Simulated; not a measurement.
# ReTi, RPBE with spin-orbit coupling: a self-consistent calculation at fixed positions

Program: an electronic-structure code (development build), plane waves with its own PAW datasets. The cell is strained, with displaced atoms. It was generated, and needn't be a real material.

## Input

Lengths are in Å, energies in eV and positions fractional. Keys for the starting density, mixing and convergence are left out.

```yaml
crystal:
  lattice:
    - [3.024392, 0.009101, -0.017004]
    - [0.009101, 3.029027, -0.046116]
    - [-0.017004, -0.046116, 3.021479]
  atoms:
    - { symbol: Re, position: [0.989331, 0.993877, 0.992256], spin: 2, spin_axis: [-0.00563, -0.01526, 0.99987] }
    - { symbol: Ti, position: [0.482411, 0.529052, 0.506372], spin: 1, spin_axis: [-0.00563, -0.01526, 0.99987] }
kpoints:
  mp_grid: { grid: [6, 6, 6], shift: [0.0, 0.5, 0.5] }
magnetization:
  noncollinear: true
  spin_orbit: true
scf:
  occupations: { method: gaussian, width: 0.107 }
hamiltonian:
  pseudopotentials: { kind: paw_fr }
  xc: rpbe
basis:
  ecutwfc: 420
```

## Result

- Free energy: -13412.3177 eV per cell, -6706.1588 eV per atom (its zero depends on the PAW datasets)
- Energy extrapolated to zero smearing: -13412.3146 eV per cell
- Valence electrons: 27
- k-points at the start of the run: 216
- Spin: spinor wavefunctions, with every site's spin moment under 0.01 μB

Electrons near each atom are the smooth valence density's integral over a sphere (radii in Å: Re 1.40, Ti 1.40). The spheres may overlap, only waves up to 11 Å⁻¹ are summed, and the values aren't ionic charges.

| Atom | Electrons |
|---|---|
| Re 1 | 14.00 |
| Ti 2 | 11.69 |

Long-wave Fourier components of the smooth valence density, as its integral over the cell times exp(-iG·r), in electrons:

| h k l | d, Å | Re | Im |
|---|---|---|---|
| 0 1 0 | 3.028 | 1.05 | 1.69 |
| 1 0 0 | 3.024 | 0.94 | -0.26 |
| 0 0 1 | 3.020 | 0.93 | 0.71 |
| 0 1 -1 | 2.172 | 10.5 | -0.81 |
| 1 0 -1 | 2.149 | 10.4 | 0.88 |
| 1 1 0 | 2.146 | 10.3 | 0.17 |
| 1 -1 0 | 2.134 | 10.1 | 1.64 |
| 1 0 1 | 2.125 | 10.2 | 0.95 |
| 0 1 1 | 2.107 | 9.94 | -0.69 |
| 1 1 -1 | 1.774 | -0.55 | 0.33 |
| 1 -1 1 | 1.754 | -0.45 | -0.73 |
| 1 -1 -1 | 1.732 | -0.37 | -1.33 |
| 1 1 1 | 1.726 | -0.60 | 0.93 |
| 0 2 0 | 1.514 | 5.13 | -0.91 |

This state isn't known to be the ground state.
